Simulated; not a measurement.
# Tb2Br2O2, PBE +U: a self-consistent calculation at fixed positions

Program: an electronic-structure code (development build), plane waves with its own PAW datasets. The cell is a known structure type with other elements put in, at an estimated volume. It was generated, and needn't be a real material.

## Input

Lengths are in Å, energies in eV and positions fractional. Keys for the starting density, mixing and convergence are left out.

```yaml
crystal:
  lattice:
    - [4.033528, 0.0, 0.0]
    - [0.0, 4.033528, 0.0]
    - [0.0, 0.0, 7.742915]
  atoms:
    - { symbol: Tb, position: [0.0, 0.5, 0.1789], spin: 6, spin_axis: [0.0, 0.0, 1.0] }
    - { symbol: Tb, position: [0.5, 0.0, 0.8211], spin: -6, spin_axis: [0.0, 0.0, 1.0] }
    - { symbol: Br, position: [0.0, 0.5, 0.6183] }
    - { symbol: Br, position: [0.5, 0.0, 0.3817] }
    - { symbol: O, position: [0.0, 0.0, 0.0] }
    - { symbol: O, position: [0.5, 0.5, 0.0] }
kpoints:
  mp_grid: { grid: [5, 5, 3], shift: [0.0, 0.0, 0.0] }
magnetization:
  noncollinear: true
  spin_orbit: false
scf:
  occupations: { method: fermi_dirac, width: 0.0118 }
hamiltonian:
  pseudopotentials: { kind: paw }
  xc: pbe
  hubbard:
    sites: [{ species: Tb, l: f, u_eff: 5.92 }]
    projectors: all-electron-ortho-atomic
basis:
  ecutwfc: 420
```

## Result

- Free energy: -26598.5667 eV per cell, -4433.0945 eV per atom (its zero depends on the PAW datasets)
- Energy extrapolated to zero smearing: -26598.5667 eV per cell
- Valence electrons: 64
- k-points at the start of the run: 75 (the crystal's symmetry wasn't imposed)
- Spin: spinor wavefunctions
- Total spin moment of the cell: about (0.0, 0.0, 0.0) μB

Electrons near each atom are the smooth valence density's integral over a sphere (radii in Å: Tb 1.40, Br 1.40, O 0.95). The spheres may overlap, only waves up to 11 Å⁻¹ are summed, and the values aren't ionic charges. The spin moments are the program's own, under a smooth weight round each atom that overlaps its neighbours', so an atom can show some of a neighbour's spin and they needn't add up to the total.

| Atom | Electrons | Spin moment (x, y, z), μB |
|---|---|---|
| Tb 1 | 16.50 | 0.00, 0.00, 5.79 |
| Tb 2 | 16.50 | 0.00, 0.00, -5.79 |
| Br 3 | 6.11 | 0.00, 0.00, 0.01 |
| Br 4 | 6.11 | 0.00, 0.00, -0.01 |
| O 5 | 5.61 | 0.00, 0.00, 0.00 |
| O 6 | 5.61 | 0.00, 0.00, 0.00 |

Eigenvalues of the Hubbard occupation matrices (spin and orbital together):

- Tb 1 4f: 0.01 0.01 0.01 0.01 0.01 0.02 0.99 0.99 0.99 0.99 0.99 0.99 1.00 1.00
- Tb 2 4f: 0.01 0.01 0.01 0.01 0.01 0.02 0.99 0.99 0.99 0.99 0.99 0.99 1.00 1.00

Long-wave Fourier components of the smooth valence density, as its integral over the cell times exp(-iG·r), in electrons:

| h k l | d, Å | Re | Im |
|---|---|---|---|
| 0 0 1 | 7.743 | 17.5 | 0.00 |
| 0 0 2 | 3.872 | -5.70 | 0.00 |
| 0 1 1 | 3.577 | 0.00 | 18.1 |
| 0 1 -1 | 3.577 | 0.00 | -18.1 |
| 1 0 1 | 3.577 | 0.00 | -18.1 |
| 1 0 -1 | 3.577 | 0.00 | 18.1 |
| 1 1 0 | 2.852 | -18.4 | 0.00 |
| 1 -1 0 | 2.852 | -18.4 | 0.00 |
| 0 1 2 | 2.793 | 0.00 | 21.8 |
| 0 1 -2 | 2.793 | 0.00 | -21.8 |
| 1 0 2 | 2.793 | 0.00 | -21.8 |
| 1 0 -2 | 2.793 | 0.00 | 21.8 |
| 1 1 1 | 2.676 | 2.66 | 0.00 |
| 1 1 -1 | 2.676 | 2.66 | 0.00 |

This state isn't known to be the ground state. An open f shell has many self-consistent states, and a run often ends in a higher one.
